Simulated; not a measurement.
# Th4S8, PBE: a self-consistent calculation at fixed positions

Program: an electronic-structure code (development build), plane waves with its own PAW datasets. The cell matches entry 9009200 of the Crystallography Open Database, at 1.004 times its volume per atom.

## Input

Lengths are in Å, energies in eV and positions fractional. Keys for the starting density, mixing and convergence are left out.

```yaml
crystal:
  lattice:
    - [8.629396, 0.0, 0.0]
    - [0.0, 7.273448, 0.0]
    - [0.0, 0.0, 4.273138]
  atoms:
    - { symbol: Th, position: [0.125, 0.25, 0.25] }
    - { symbol: Th, position: [0.875, 0.75, 0.75] }
    - { symbol: Th, position: [0.625, 0.25, 0.75] }
    - { symbol: Th, position: [0.375, 0.75, 0.25] }
    - { symbol: S, position: [0.068, 0.85, 0.25] }
    - { symbol: S, position: [0.932, 0.15, 0.75] }
    - { symbol: S, position: [0.568, 0.65, 0.75] }
    - { symbol: S, position: [0.432, 0.35, 0.25] }
    - { symbol: S, position: [0.82, 0.465, 0.25] }
    - { symbol: S, position: [0.18, 0.535, 0.75] }
    - { symbol: S, position: [0.32, 0.035, 0.75] }
    - { symbol: S, position: [0.68, 0.965, 0.25] }
kpoints:
  mp_grid: { grid: [2, 3, 4], shift: [0.5, 0.5, 0.5] }
magnetization:
  spin_polarized: false
scf:
  occupations: { method: fermi_dirac, width: 0.0229 }
  lower_state_search: "off"
hamiltonian:
  pseudopotentials: { kind: paw }
  xc: pbe
basis:
  ecutwfc: 420
```

## Result

- Free energy: -60174.9455 eV per cell, -5014.5788 eV per atom (its zero depends on the PAW datasets)
- Energy extrapolated to zero smearing: -60174.9455 eV per cell
- Valence electrons: 96
- k-points at the start of the run: 4
- Spin: not polarised

Electrons near each atom are the smooth valence density's integral over a sphere (radii in Å: Th 1.40, S 1.32). The spheres may overlap, only waves up to 11 Å⁻¹ are summed, and the values aren't ionic charges.

| Atom | Electrons |
|---|---|
| Th 1 | 8.48 |
| Th 2 | 8.48 |
| Th 3 | 8.48 |
| Th 4 | 8.48 |
| S 5 | 5.51 |
| S 6 | 5.51 |
| S 7 | 5.51 |
| S 8 | 5.51 |
| S 9 | 5.34 |
| S 10 | 5.34 |
| S 11 | 5.34 |
| S 12 | 5.34 |

Long-wave Fourier components of the smooth valence density, as its integral over the cell times exp(-iG·r), in electrons:

| h k l | d, Å | Re | Im |
|---|---|---|---|
| 1 1 0 | 5.561 | 2.34 | 0.00 |
| 1 -1 0 | 5.561 | 2.34 | 0.00 |
| 2 0 0 | 4.315 | 0.45 | 0.00 |
| 1 0 1 | 3.829 | -8.75 | 0.00 |
| 1 0 -1 | 3.829 | 8.75 | 0.00 |
| 2 1 0 | 3.711 | -10.5 | 0.00 |
| 2 -1 0 | 3.711 | 10.5 | 0.00 |
| 0 2 0 | 3.637 | -12.9 | 0.00 |
| 1 1 1 | 3.388 | -5.08 | 0.00 |
| 1 1 -1 | 3.388 | 5.08 | 0.00 |
| 1 -1 1 | 3.388 | 5.08 | 0.00 |
| 1 -1 -1 | 3.388 | -5.08 | 0.00 |
| 1 2 0 | 3.351 | 0.22 | 0.00 |
| 1 -2 0 | 3.351 | -0.22 | 0.00 |

This state isn't known to be the ground state.
